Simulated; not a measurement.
# Fe2H2O6, r2SCAN +U: a self-consistent calculation at fixed positions

Program: an electronic-structure code (development build), plane waves with its own PAW datasets. The cell is a known structure type with other elements put in, then strained and with its atoms displaced. It was generated, and needn't be a real material.

## Input

Lengths are in Å, energies in eV and positions fractional. Keys for the starting density, mixing and convergence are left out.

```yaml
crystal:
  lattice:
    - [4.345089, 0.064669, -0.097005]
    - [-2.11654, 3.889898, 0.117709]
    - [-2.247015, 1.351804, 4.263585]
  atoms:
    - { symbol: Fe, position: [0.022304, 0.036082, 0.968837], spin: -4.0 }
    - { symbol: Fe, position: [0.510099, 0.539941, 0.488691], spin: 4.0 }
    - { symbol: H, position: [0.253609, 0.723602, 0.756659] }
    - { symbol: H, position: [0.755454, 0.256745, 0.244972] }
    - { symbol: O, position: [0.555415, 0.766327, 0.720857] }
    - { symbol: O, position: [0.236407, 0.99806, 0.771362] }
    - { symbol: O, position: [0.960323, 0.444158, 0.737364] }
    - { symbol: O, position: [0.523431, 0.277877, 0.252455] }
    - { symbol: O, position: [0.782618, 0.975442, 0.280137] }
    - { symbol: O, position: [0.0756, 0.545518, 0.275052] }
kpoints:
  mp_grid: { grid: [5, 5, 4], shift: [0.5, 0.0, 0.5] }
magnetization:
  spin_polarized: true
scf:
  occupations: { method: fermi_dirac, width: 0.0487 }
hamiltonian:
  pseudopotentials: { kind: paw }
  xc: r2scan
  hubbard:
    projectors: all-electron-ortho-atomic
    sites:
      - { species: Fe, l: d, u_eff: 1.63 }
      - { species: O, l: p, u_eff: 3.6 }
    double_counting: amf
basis:
  ecutwfc: 500
```

## Result

- Free energy: -12405.7391 eV per cell, -1240.5739 eV per atom (its zero depends on the PAW datasets)
- Energy extrapolated to zero smearing: -12405.7391 eV per cell
- Valence electrons: 70
- k-points at the start of the run: 50
- Spin: collinear
- Total spin moment of the cell: about 0.0 μB

Electrons near each atom are the smooth valence density's integral over a sphere (radii in Å: Fe 1.40, H 0.66, O 0.95). The spheres may overlap, only waves up to 11 Å⁻¹ are summed, and the values aren't ionic charges. The spin moments are the program's own, from other spheres that don't overlap.

| Atom | Electrons | Spin moment, μB |
|---|---|---|
| Fe 1 | 17.06 | -1.54 |
| Fe 2 | 17.43 | 1.44 |
| H 3 | 0.75 | 0.00 |
| H 4 | 1.04 | 0.00 |
| O 5 | 5.76 | 0.09 |
| O 6 | 5.62 | -0.41 |
| O 7 | 5.83 | -0.13 |
| O 8 | 5.64 | 0.31 |
| O 9 | 5.73 | -0.03 |
| O 10 | 5.77 | 0.13 |

Long-wave Fourier components of the smooth valence density, as its integral over the cell times exp(-iG·r), in electrons:

| h k l | d, Å | Re | Im |
|---|---|---|---|
| 0 0 1 | 4.187 | -2.71 | 1.59 |
| 0 1 0 | 3.702 | -0.03 | 0.93 |
| 1 0 0 | 3.656 | 1.04 | 0.40 |
| 1 -1 -1 | 3.650 | 0.52 | -4.88 |
| 0 1 1 | 3.381 | 17.6 | -2.21 |
| 1 0 -1 | 3.313 | 16.5 | -7.07 |
| 1 -1 0 | 3.142 | 15.8 | 4.35 |
| 1 -1 -2 | 2.478 | 24.0 | -2.90 |
| 0 1 -1 | 2.408 | 23.9 | -8.90 |
| 1 0 1 | 2.407 | 24.0 | -0.55 |
| 1 1 0 | 2.269 | 12.9 | -5.61 |
| 1 -2 -1 | 2.209 | 7.29 | 5.15 |
| 2 -1 -1 | 2.170 | 8.64 | 1.35 |
| 0 1 2 | 2.151 | 0.63 | 3.69 |

This state isn't known to be the ground state.
